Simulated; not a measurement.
# Tl6Pd, r2SCAN: a self-consistent calculation at fixed positions

Program: an electronic-structure code (development build), plane waves with its own PAW datasets. The system is an isolated atom, molecule or cluster in a periodic box.

## Input

Lengths are in Å, energies in eV and positions fractional. Keys for the starting density, mixing and convergence are left out.

```yaml
crystal:
  lattice:
    - [14.235489, 0.0, 0.0]
    - [0.0, 12.810779, 0.0]
    - [0.0, 0.0, 14.477335]
  atoms:
    - { symbol: Tl, position: [0.519584093, 0.374224703, 0.331145888] }
    - { symbol: Pd, position: [0.526341774, 0.478168765, 0.508520529], spin: 1 }
    - { symbol: Tl, position: [0.419315667, 0.440035311, 0.668854112] }
    - { symbol: Tl, position: [0.644098111, 0.386036595, 0.643280736] }
    - { symbol: Tl, position: [0.336771708, 0.430530167, 0.460214553] }
    - { symbol: Tl, position: [0.663228292, 0.625775297, 0.569172956] }
    - { symbol: Tl, position: [0.582753621, 0.619954167, 0.364279459] }
kpoints:
  mp_grid: { grid: [1, 1, 1], shift: [0.0, 0.0, 0.0] }
magnetization:
  spin_polarized: true
scf:
  occupations: { method: fermi_dirac }
hamiltonian:
  pseudopotentials: { kind: paw }
  xc: r2scan
basis:
  ecutwfc: 500
```

## Result

- Free energy: -75731.8474 eV per cell, -10818.8353 eV per atom (its zero depends on the PAW datasets)
- Energy extrapolated to zero smearing: -75731.7557 eV per cell
- Valence electrons: 96
- k-points at the start of the run: 1
- Spin: collinear
- Total spin moment of the cell: about 0.0 μB

Electrons near each atom are the smooth valence density's integral over a sphere (radii in Å: Tl 1.40, Pd 1.40). The spheres may overlap, only waves up to 11 Å⁻¹ are summed, and the values aren't ionic charges. The spin moments are the program's own, from other spheres that don't overlap.

| Atom | Electrons | Spin moment, μB |
|---|---|---|
| Tl 1 | 11.19 | 0.01 |
| Pd 2 | 17.29 | 0.01 |
| Tl 3 | 11.21 | 0.05 |
| Tl 4 | 11.20 | -0.01 |
| Tl 5 | 11.20 | 0.07 |
| Tl 6 | 11.21 | -0.06 |
| Tl 7 | 11.20 | -0.06 |

Long-wave Fourier components of the smooth valence density, as its integral over the cell times exp(-iG·r), in electrons:

| h k l | d, Å | Re | Im |
|---|---|---|---|
| 0 0 1 | 14.477 | -69.7 | 3.52 |
| 1 0 0 | 14.236 | -72.6 | 14.5 |
| 0 1 0 | 12.811 | -76.3 | -11.9 |
| 1 0 1 | 10.150 | 48.1 | -8.68 |
| 1 0 -1 | 10.150 | 55.2 | -11.3 |
| 0 1 1 | 9.594 | 60.6 | 0.66 |
| 0 1 -1 | 9.594 | 52.4 | 10.0 |
| 1 1 0 | 9.523 | 48.1 | 2.78 |
| 1 -1 0 | 9.523 | 68.7 | -18.4 |
| 1 1 1 | 7.956 | -33.6 | 4.53 |
| 1 1 -1 | 7.956 | -32.4 | -3.98 |
| 1 -1 1 | 7.956 | -47.3 | 8.56 |
| 1 -1 -1 | 7.956 | -56.9 | 12.3 |
| 0 0 2 | 7.239 | 18.0 | -4.83 |

This state isn't known to be the ground state.
